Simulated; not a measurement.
# H3In6, a composed functional: a self-consistent calculation at fixed positions

Program: an electronic-structure code (development build), plane waves with its own PAW datasets. The cell is a known structure type with other elements put in, then strained and with its atoms displaced. It was generated, and needn't be a real material.

## Input

Lengths are in Å, energies in eV and positions fractional. Keys for the starting density, mixing and convergence are left out.

```yaml
crystal:
  lattice:
    - [5.271621, -0.074797, -0.034178]
    - [-2.700587, 4.494214, 0.025569]
    - [-0.047609, 0.013639, 7.274735]
  atoms:
    - { symbol: H, position: [0.493847, 0.487432, 0.170669] }
    - { symbol: H, position: [0.984747, 0.494724, 0.82778] }
    - { symbol: H, position: [0.498511, 0.963299, 0.489647] }
    - { symbol: In, position: [0.863163, 0.198105, 0.182801] }
    - { symbol: In, position: [0.68099, 0.829344, 0.831782] }
    - { symbol: In, position: [0.831022, 0.690018, 0.489644] }
    - { symbol: In, position: [0.127906, 0.817243, 0.172301] }
    - { symbol: In, position: [0.326663, 0.185411, 0.813995] }
    - { symbol: In, position: [0.197918, 0.335744, 0.497995] }
kpoints:
  mp_grid: { grid: [4, 4, 3], shift: [0.5, 0.0, 0.5] }
magnetization:
  spin_polarized: false
scf:
  occupations: { method: gaussian, width: 0.0126 }
  lower_state_search: "off"
hamiltonian:
  pseudopotentials: { kind: paw }
  xc:
    exchange: { pbe: { weight: 1.0, kappa: 1.245, mu: 0.2599 } }
    correlation: { pbe: { weight: 1.0, beta: 0.0787 } }
basis:
  ecutwfc: 420
```

## Result

- Free energy: -33847.7929 eV per cell, -3760.8659 eV per atom (its zero depends on the PAW datasets)
- Energy extrapolated to zero smearing: -33847.7927 eV per cell
- Valence electrons: 81
- k-points at the start of the run: 24
- Spin: not polarised

Electrons near each atom are the smooth valence density's integral over a sphere (radii in Å: H 0.66, In 1.40). The spheres may overlap, only waves up to 11 Å⁻¹ are summed, and the values aren't ionic charges.

| Atom | Electrons |
|---|---|
| H 1 | 0.54 |
| H 2 | 0.54 |
| H 3 | 0.54 |
| In 4 | 11.46 |
| In 5 | 11.44 |
| In 6 | 11.53 |
| In 7 | 11.47 |
| In 8 | 11.49 |
| In 9 | 11.56 |

Long-wave Fourier components of the smooth valence density, as its integral over the cell times exp(-iG·r), in electrons:

| h k l | d, Å | Re | Im |
|---|---|---|---|
| 0 0 1 | 7.274 | -2.78 | -0.99 |
| 1 -1 0 | 4.594 | 15.4 | -0.42 |
| 1 0 0 | 4.480 | 11.7 | -0.10 |
| 0 1 0 | 4.455 | 6.19 | 0.07 |
| 1 -1 -1 | 3.907 | -8.93 | -15.5 |
| 1 -1 1 | 3.861 | -9.91 | 15.3 |
| 1 0 -1 | 3.830 | -5.67 | 18.2 |
| 0 1 1 | 3.805 | 13.4 | 1.50 |
| 1 0 1 | 3.799 | -3.57 | -15.4 |
| 0 1 -1 | 3.793 | 12.1 | -1.20 |
| 0 0 2 | 3.637 | -3.97 | 1.44 |
| 1 -1 -2 | 2.870 | 8.35 | -10.7 |
| 1 0 -2 | 2.837 | 4.90 | 10.7 |
| 1 -1 2 | 2.834 | 5.77 | 11.9 |

This state isn't known to be the ground state.
